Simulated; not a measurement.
# RhMn3N, a composed functional: a self-consistent calculation at fixed positions

Program: an electronic-structure code (development build), plane waves with its own PAW datasets. The cell matches entry 1009048 of the Crystallography Open Database, at 1.028 times its volume per atom.

## Input

Lengths are in Å, energies in eV and positions fractional. Keys for the starting density, mixing and convergence are left out.

```yaml
crystal:
  lattice:
    - [3.974474, 0.0, 0.0]
    - [0.0, 3.974474, 0.0]
    - [0.0, 0.0, 3.974474]
  atoms:
    - { symbol: Rh, position: [0.0, 0.0, 0.0], spin: 1.0 }
    - { symbol: Mn, position: [0.0, 0.5, 0.5], spin: -4.5 }
    - { symbol: Mn, position: [0.5, 0.0, 0.5], spin: 4.5 }
    - { symbol: Mn, position: [0.5, 0.5, 0.0], spin: -4.5 }
    - { symbol: "N", position: [0.5, 0.5, 0.5] }
kpoints:
  mp_grid: { grid: [5, 5, 5], shift: [0, 0, 0] }
magnetization:
  spin_polarized: true
scf:
  occupations: { method: gaussian, width: 0.0718 }
hamiltonian:
  pseudopotentials: { kind: paw }
  xc: { preset: r2scan0, exx: 0.172 }
basis:
  ecutwfc: 500
```

## Result

- Free energy: -18510.2104 eV per cell, -3702.0421 eV per atom (its zero depends on the PAW datasets)
- Energy extrapolated to zero smearing: -18510.2104 eV per cell
- Valence electrons: 67
- k-points at the start of the run: 18
- Spin: collinear
- Total spin moment of the cell: about -4.0 μB

Electrons near each atom are the smooth valence density's integral over a sphere (radii in Å: Rh 1.40, Mn 1.40, N 1.02). The spheres may overlap, only waves up to 11 Å⁻¹ are summed, and the values aren't ionic charges. The spin moments are the program's own, from other spheres that don't overlap.

| Atom | Electrons | Spin moment, μB |
|---|---|---|
| Rh 1 | 16.36 | -0.13 |
| Mn 2 | 14.64 | -3.54 |
| Mn 3 | 14.64 | 3.56 |
| Mn 4 | 14.64 | -3.54 |
| N 5 | 5.20 | 0.06 |

Long-wave Fourier components of the smooth valence density, as its integral over the cell times exp(-iG·r), in electrons:

| h k l | d, Å | Re | Im |
|---|---|---|---|
| 0 0 1 | 3.974 | -2.84 | 0.00 |
| 0 1 0 | 3.974 | -2.84 | 0.00 |
| 1 0 0 | 3.974 | -2.84 | 0.00 |
| 0 1 1 | 2.810 | 3.46 | 0.00 |
| 0 1 -1 | 2.810 | 3.46 | 0.00 |
| 1 0 1 | 2.810 | 3.48 | 0.00 |
| 1 0 -1 | 2.810 | 3.48 | 0.00 |
| 1 1 0 | 2.810 | 3.46 | 0.00 |
| 1 -1 0 | 2.810 | 3.46 | 0.00 |
| 1 1 1 | 2.295 | 31.0 | 0.00 |
| 1 1 -1 | 2.295 | 31.0 | 0.00 |
| 1 -1 1 | 2.295 | 31.0 | 0.00 |
| 1 -1 -1 | 2.295 | 31.0 | 0.00 |
| 0 0 2 | 1.987 | 31.2 | 0.00 |

This state isn't known to be the ground state.
